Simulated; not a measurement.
# Ge4Ni2Ga2H2Sr, a composed functional: a self-consistent calculation at fixed positions

Program: an electronic-structure code (development build), plane waves with its own PAW datasets. The cell is a stack of two films. It was generated, and needn't be a real material.

## Input

Lengths are in Å, energies in eV and positions fractional. Keys for the starting density, mixing and convergence are left out.

```yaml
crystal:
  lattice:
    - [4.617963, 0.016806, -0.006468]
    - [-0.698594, -4.545332, 0.016089]
    - [-0.011619, -0.026864, 8.300941]
  atoms:
    - { symbol: Ge, position: [0.744411, 0.785968, 0.214471] }
    - { symbol: Ge, position: [0.144129, 0.399551, 0.29244] }
    - { symbol: Ge, position: [0.602675, 0.267061, 0.064421] }
    - { symbol: Ge, position: [0.633437, 0.241437, 0.452609] }
    - { symbol: Ni, position: [0.280581, 0.927781, 0.254026] }
    - { symbol: Ni, position: [0.049178, 0.14979, 0.019523] }
    - { symbol: Ga, position: [0.405932, 0.064823, 0.867391] }
    - { symbol: Ga, position: [0.903255, 0.143912, 0.713432] }
    - { symbol: H, position: [0.400311, 0.713245, 0.867938] }
    - { symbol: H, position: [0.90364, 0.494576, 0.714229] }
    - { symbol: Sr, position: [0.404031, 0.610081, 0.567134] }
kpoints:
  mp_grid: { grid: [4, 4, 2], shift: [0.5, 0.0, 0.5] }
magnetization:
  spin_polarized: false
scf:
  occupations: { method: fermi_dirac }
  lower_state_search: "off"
hamiltonian:
  pseudopotentials: { kind: paw }
  xc: { exchange: b88, correlation: none }
basis:
  ecutwfc: 420
```

## Result

- Free energy: -39707.4044 eV per cell, -3609.7640 eV per atom (its zero depends on the PAW datasets)
- Energy extrapolated to zero smearing: -39707.3464 eV per cell
- Valence electrons: 130
- k-points at the start of the run: 16
- Spin: not polarised

Electrons near each atom are the smooth valence density's integral over a sphere (radii in Å: Ge 1.40, Ni 1.38, Ga 1.40, H 0.66, Sr 1.40). The spheres may overlap, only waves up to 11 Å⁻¹ are summed, and the values aren't ionic charges.

| Atom | Electrons |
|---|---|
| Ge 1 | 13.04 |
| Ge 2 | 13.10 |
| Ge 3 | 13.49 |
| Ge 4 | 13.18 |
| Ni 5 | 17.95 |
| Ni 6 | 18.00 |
| Ga 7 | 12.83 |
| Ga 8 | 12.24 |
| H 9 | 0.69 |
| H 10 | 0.70 |
| Sr 11 | 8.36 |

Long-wave Fourier components of the smooth valence density, as its integral over the cell times exp(-iG·r), in electrons:

| h k l | d, Å | Re | Im |
|---|---|---|---|
| 0 0 1 | 8.301 | 13.5 | -27.7 |
| 1 0 0 | 4.562 | -3.96 | -5.93 |
| 0 1 0 | 4.543 | 26.5 | -32.2 |
| 0 0 2 | 4.150 | -10.2 | -2.29 |
| 1 0 -1 | 4.001 | 16.2 | -4.34 |
| 0 1 1 | 3.996 | 29.7 | -9.54 |
| 1 0 1 | 3.995 | -0.39 | -3.10 |
| 0 1 -1 | 3.974 | 8.48 | -13.8 |
| 1 -1 0 | 3.503 | -5.03 | 1.65 |
| 1 -1 -1 | 3.235 | 20.3 | -5.50 |
| 1 -1 1 | 3.220 | 2.93 | -8.02 |
| 0 1 2 | 3.074 | -3.23 | -23.2 |
| 1 0 -2 | 3.073 | -23.6 | 18.1 |
| 1 0 2 | 3.067 | 4.53 | 4.00 |

This state isn't known to be the ground state.
